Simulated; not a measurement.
# Hg2Se2, PBE: a self-consistent calculation at fixed positions

Program: an electronic-structure code (development build), plane waves with its own PAW datasets. The cell is a known structure type with other elements put in, then strained and with its atoms displaced. It was generated, and needn't be a real material.

## Input

Lengths are in Å, energies in eV and positions fractional. Keys for the starting density, mixing and convergence are left out.

```yaml
crystal:
  lattice:
    - [0.000832, 4.489096, 0.000984]
    - [4.501942, 0.000832, -0.002058]
    - [2.253843, 2.24379, -5.359924]
  atoms:
    - { symbol: Hg, position: [0.107239, 0.116777, 0.801049] }
    - { symbol: Hg, position: [0.893563, 0.865977, 0.209439] }
    - { symbol: Se, position: [0.32961, 0.335218, 0.291557] }
    - { symbol: Se, position: [0.626311, 0.651763, 0.71973] }
kpoints:
  mp_grid: { grid: [4, 4, 4], shift: [0.0, 0.5, 0.5] }
magnetization:
  spin_polarized: false
scf:
  occupations: { method: fermi_dirac }
  lower_state_search: "off"
hamiltonian:
  pseudopotentials: { kind: paw }
  xc: pbe
basis:
  ecutwfc: 420
```

## Result

- Free energy: -38562.5067 eV per cell, -9640.6267 eV per atom (its zero depends on the PAW datasets)
- Energy extrapolated to zero smearing: -38562.4320 eV per cell
- Valence electrons: 72
- k-points at the start of the run: 32
- Spin: not polarised

Electrons near each atom are the smooth valence density's integral over a sphere (radii in Å: Hg 1.40, Se 1.40). The spheres may overlap, only waves up to 11 Å⁻¹ are summed, and the values aren't ionic charges.

| Atom | Electrons |
|---|---|
| Hg 1 | 18.85 |
| Hg 2 | 18.85 |
| Se 3 | 14.73 |
| Se 4 | 14.73 |

Long-wave Fourier components of the smooth valence density, as its integral over the cell times exp(-iG·r), in electrons:

| h k l | d, Å | Re | Im |
|---|---|---|---|
| 0 0 1 | 5.359 | 3.42 | -0.10 |
| 0 1 1 | 4.152 | 9.20 | 0.48 |
| 0 1 0 | 4.149 | 7.70 | 0.60 |
| 1 0 0 | 4.141 | 8.91 | -2.16 |
| 1 0 1 | 4.140 | 8.56 | -2.60 |
| 1 1 1 | 3.179 | 47.7 | 3.67 |
| 1 -1 0 | 3.178 | 48.1 | 0.71 |
| 0 1 2 | 2.800 | 13.0 | -0.48 |
| 0 1 -1 | 2.797 | 8.27 | 0.51 |
| 1 0 -1 | 2.796 | 10.0 | 3.02 |
| 1 0 2 | 2.795 | 10.9 | 1.75 |
| 1 1 2 | 2.735 | 8.41 | -0.36 |
| 1 -1 -1 | 2.735 | 5.83 | -0.66 |
| 1 1 0 | 2.734 | -4.31 | -1.12 |

This state isn't known to be the ground state.
